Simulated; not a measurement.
# Sr2MoFeO6, PBE: a self-consistent calculation at fixed positions

Program: an electronic-structure code (development build), plane waves with its own PAW datasets. The cell is a slab in vacuum. It was generated, and needn't be a real material.

## Input

Lengths are in Å, energies in eV and positions fractional. Keys for the starting density, mixing and convergence are left out.

```yaml
crystal:
  lattice:
    - [5.599696, 0.0, 0.0]
    - [2.790514, -4.84401, 0.0]
    - [0.0, 0.0, 15.095051]
  atoms:
    - { symbol: Sr, position: [0.960544, 0.961413, 0.261553] }
    - { symbol: Sr, position: [0.630751, 0.622851, 0.109714] }
    - { symbol: Mo, position: [0.290087, 0.294357, 0.184948] }
    - { symbol: Fe, position: [0.959065, 0.962317, 0.036741] }
    - { symbol: O, position: [0.642937, 0.118504, 0.10668] }
    - { symbol: O, position: [0.933886, 0.473625, 0.267223] }
    - { symbol: O, position: [0.124454, 0.123242, 0.108512] }
    - { symbol: O, position: [0.129508, 0.626552, 0.110285] }
    - { symbol: O, position: [0.465275, 0.462546, 0.263802] }
    - { symbol: O, position: [0.455006, 0.96005, 0.26484] }
kpoints:
  mp_grid: { grid: [4, 4, 1], shift: [0.0, 0.0, 0.0] }
magnetization:
  spin_polarized: false
scf:
  occupations: { method: fermi_dirac }
  lower_state_search: "off"
hamiltonian:
  pseudopotentials: { kind: paw }
  xc: pbe
basis:
  ecutwfc: 420
```

## Result

- Free energy: -19930.1185 eV per cell, -1993.0119 eV per atom (its zero depends on the PAW datasets)
- Energy extrapolated to zero smearing: -19930.0001 eV per cell
- Valence electrons: 86
- k-points at the start of the run: 10
- Spin: not polarised

Electrons near each atom are the smooth valence density's integral over a sphere (radii in Å: Sr 1.40, Mo 1.40, Fe 1.40, O 0.95). The spheres may overlap, only waves up to 11 Å⁻¹ are summed, and the values aren't ionic charges.

| Atom | Electrons |
|---|---|
| Sr 1 | 7.96 |
| Sr 2 | 7.99 |
| Mo 3 | 12.94 |
| Fe 4 | 15.89 |
| O 5 | 5.65 |
| O 6 | 5.48 |
| O 7 | 5.66 |
| O 8 | 5.66 |
| O 9 | 5.51 |
| O 10 | 5.52 |

Long-wave Fourier components of the smooth valence density, as the integral over the cell of the density times exp(-iG·r), in electrons:

| h k l | d, Å | Re | Im |
|---|---|---|---|
| 0 0 1 | 15.095 | 39.4 | -60.9 |
| 0 0 2 | 7.548 | -15.6 | -36.5 |
| 0 0 3 | 5.032 | -4.24 | -3.33 |
| 1 0 0 | 4.852 | 11.2 | -4.09 |
| 1 1 0 | 4.844 | 5.08 | 10.2 |
| 0 1 0 | 4.844 | 10.7 | -5.01 |
| 1 0 1 | 4.619 | 5.09 | -0.96 |
| 1 0 -1 | 4.619 | 17.8 | 1.66 |
| 1 1 1 | 4.612 | 13.7 | 11.1 |
| 1 1 -1 | 4.612 | 3.50 | 4.05 |
| 0 1 1 | 4.612 | 4.61 | -1.05 |
| 0 1 -1 | 4.612 | 18.1 | 0.70 |
| 1 0 2 | 4.082 | 7.79 | 4.82 |
| 1 0 -2 | 4.082 | 16.5 | 12.3 |

This state isn't known to be the ground state. Spin polarisation was switched off, and a magnetic state may lie much lower.
